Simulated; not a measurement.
# Nd2Pt2K2O6, r2SCAN: a self-consistent calculation at fixed positions

Program: an electronic-structure code (development build), plane waves with its own PAW datasets. The cell is a known structure type with other elements put in, at an estimated volume. It was generated, and needn't be a real material.

## Input

Lengths are in Å, energies in eV and positions fractional. Keys for the starting density, mixing and convergence are left out.

```yaml
crystal:
  lattice:
    - [0.0, 3.949223, 0.0]
    - [6.585976, -1.974612, 0.0]
    - [1.870605, 0.0, -7.138451]
  atoms:
    - { symbol: Nd, position: [0.65042, 0.30084, 0.92179] }
    - { symbol: Nd, position: [0.34958, 0.69916, 0.07821] }
    - { symbol: Pt, position: [0.00683, 0.01366, 0.22095] }
    - { symbol: Pt, position: [0.99317, 0.98634, 0.77905] }
    - { symbol: K, position: [0.35682, 0.71364, 0.5643] }
    - { symbol: K, position: [0.64318, 0.28636, 0.4357] }
    - { symbol: O, position: [0.8305, 0.661, 0.8701] }
    - { symbol: O, position: [0.1695, 0.339, 0.1299] }
    - { symbol: O, position: [0.4943, 0.9886, 0.804] }
    - { symbol: O, position: [0.5057, 0.0114, 0.196] }
    - { symbol: O, position: [0.1525, 0.305, 0.7239] }
    - { symbol: O, position: [0.8475, 0.695, 0.2761] }
kpoints:
  mp_grid: { grid: [5, 3, 3], shift: [0.5, 0.0, 0.5] }
magnetization:
  spin_polarized: false
scf:
  occupations: { method: fermi_dirac }
  lower_state_search: standard
hamiltonian:
  pseudopotentials: { kind: paw }
  xc: r2scan
basis:
  ecutwfc: 500
```

## Result

- Free energy: -46264.5036 eV per cell, -3855.3753 eV per atom (its zero depends on the PAW datasets)
- Energy extrapolated to zero smearing: -46264.1284 eV per cell
- Valence electrons: 118
- k-points at the start of the run: 23
- Spin: not polarised

Electrons near each atom are the smooth valence density's integral over a sphere (radii in Å: Nd 1.40, Pt 1.40, K 1.40, O 0.95). The spheres may overlap, only waves up to 11 Å⁻¹ are summed, and the values aren't ionic charges.

| Atom | Electrons |
|---|---|
| Nd 1 | 11.55 |
| Nd 2 | 11.55 |
| Pt 3 | 17.35 |
| Pt 4 | 17.35 |
| K 5 | 7.88 |
| K 6 | 7.88 |
| O 7 | 5.69 |
| O 8 | 5.69 |
| O 9 | 5.81 |
| O 10 | 5.81 |
| O 11 | 5.68 |
| O 12 | 5.68 |

Long-wave Fourier components of the smooth valence density, as its integral over the cell times exp(-iG·r), in electrons:

| h k l | d, Å | Re | Im |
|---|---|---|---|
| 0 0 1 | 7.138 | 22.2 | 0.00 |
| 0 1 0 | 6.371 | 22.5 | 0.00 |
| 0 1 1 | 5.495 | 7.04 | 0.00 |
| 0 1 -1 | 4.248 | -0.82 | 0.00 |
| 1 0 0 | 3.772 | 9.26 | 0.00 |
| 1 -1 0 | 3.772 | 9.26 | 0.00 |
| 0 0 2 | 3.569 | -23.8 | 0.00 |
| 0 1 2 | 3.517 | -23.3 | 0.00 |
| 1 0 1 | 3.444 | 0.65 | 0.00 |
| 1 -1 -1 | 3.444 | 0.65 | 0.00 |
| 1 -1 1 | 3.236 | 3.17 | 0.00 |
| 1 0 -1 | 3.236 | 3.17 | 0.00 |
| 0 2 1 | 3.229 | -2.74 | 0.00 |
| 0 2 0 | 3.185 | -0.46 | 0.00 |

This state isn't known to be the ground state.
